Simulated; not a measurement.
# Cu2Sn2, a composed functional: a self-consistent calculation at fixed positions

Program: an electronic-structure code (development build), plane waves with its own PAW datasets. The cell is strained, with displaced atoms. It was generated, and needn't be a real material.

## Input

Lengths are in Å, energies in eV and positions fractional. Keys for the starting density, mixing and convergence are left out.

```yaml
crystal:
  lattice:
    - [4.152491, -0.010488, 0.003051]
    - [-2.085329, 3.564322, -0.009381]
    - [0.003704, -0.011011, 5.072047]
  atoms:
    - { symbol: Cu, position: [0.016488, 0.012001, 0.010329] }
    - { symbol: Cu, position: [0.995064, 0.990243, 0.50597] }
    - { symbol: Sn, position: [0.324818, 0.659265, 0.249155] }
    - { symbol: Sn, position: [0.682316, 0.341962, 0.745161] }
kpoints:
  mp_grid: { grid: [5, 5, 4], shift: [0.5, 0.5, 0.0] }
magnetization:
  spin_polarized: false
scf:
  occupations: { method: fermi_dirac }
  lower_state_search: "off"
hamiltonian:
  pseudopotentials: { kind: paw }
  xc:
    exchange: { pbe: { weight: 1.0, kappa: 0.702, mu: 0.126 } }
    correlation: pbesol
basis:
  ecutwfc: 420
```

## Result

- Free energy: -25081.4340 eV per cell, -6270.3585 eV per atom (its zero depends on the PAW datasets)
- Energy extrapolated to zero smearing: -25081.4089 eV per cell
- Valence electrons: 66
- k-points at the start of the run: 51
- Spin: not polarised

Electrons near each atom are the smooth valence density's integral over a sphere (radii in Å: Cu 1.40, Sn 1.40). The spheres may overlap, only waves up to 11 Å⁻¹ are summed, and the values aren't ionic charges.

| Atom | Electrons |
|---|---|
| Cu 1 | 18.79 |
| Cu 2 | 18.80 |
| Sn 3 | 12.28 |
| Sn 4 | 12.27 |

Long-wave Fourier components of the smooth valence density, as its integral over the cell times exp(-iG·r), in electrons:

| h k l | d, Å | Re | Im |
|---|---|---|---|
| 0 0 1 | 5.072 | -0.30 | -0.47 |
| 1 -1 0 | 3.595 | 21.5 | -0.73 |
| 1 0 0 | 3.579 | 23.1 | -0.95 |
| 0 1 0 | 3.559 | 21.0 | -0.18 |
| 1 -1 1 | 2.938 | 13.7 | -0.37 |
| 1 -1 -1 | 2.928 | -13.4 | 0.92 |
| 1 0 -1 | 2.925 | 14.4 | -2.13 |
| 1 0 1 | 2.923 | -14.4 | -2.27 |
| 0 1 -1 | 2.919 | -13.1 | -1.29 |
| 0 1 1 | 2.907 | 13.2 | -2.17 |
| 0 0 2 | 2.536 | 12.6 | -3.23 |
| 2 -1 0 | 2.076 | 34.1 | -1.97 |
| 1 -1 2 | 2.076 | 28.6 | -2.97 |
| 1 0 -2 | 2.070 | 27.6 | 1.29 |

This state isn't known to be the ground state.
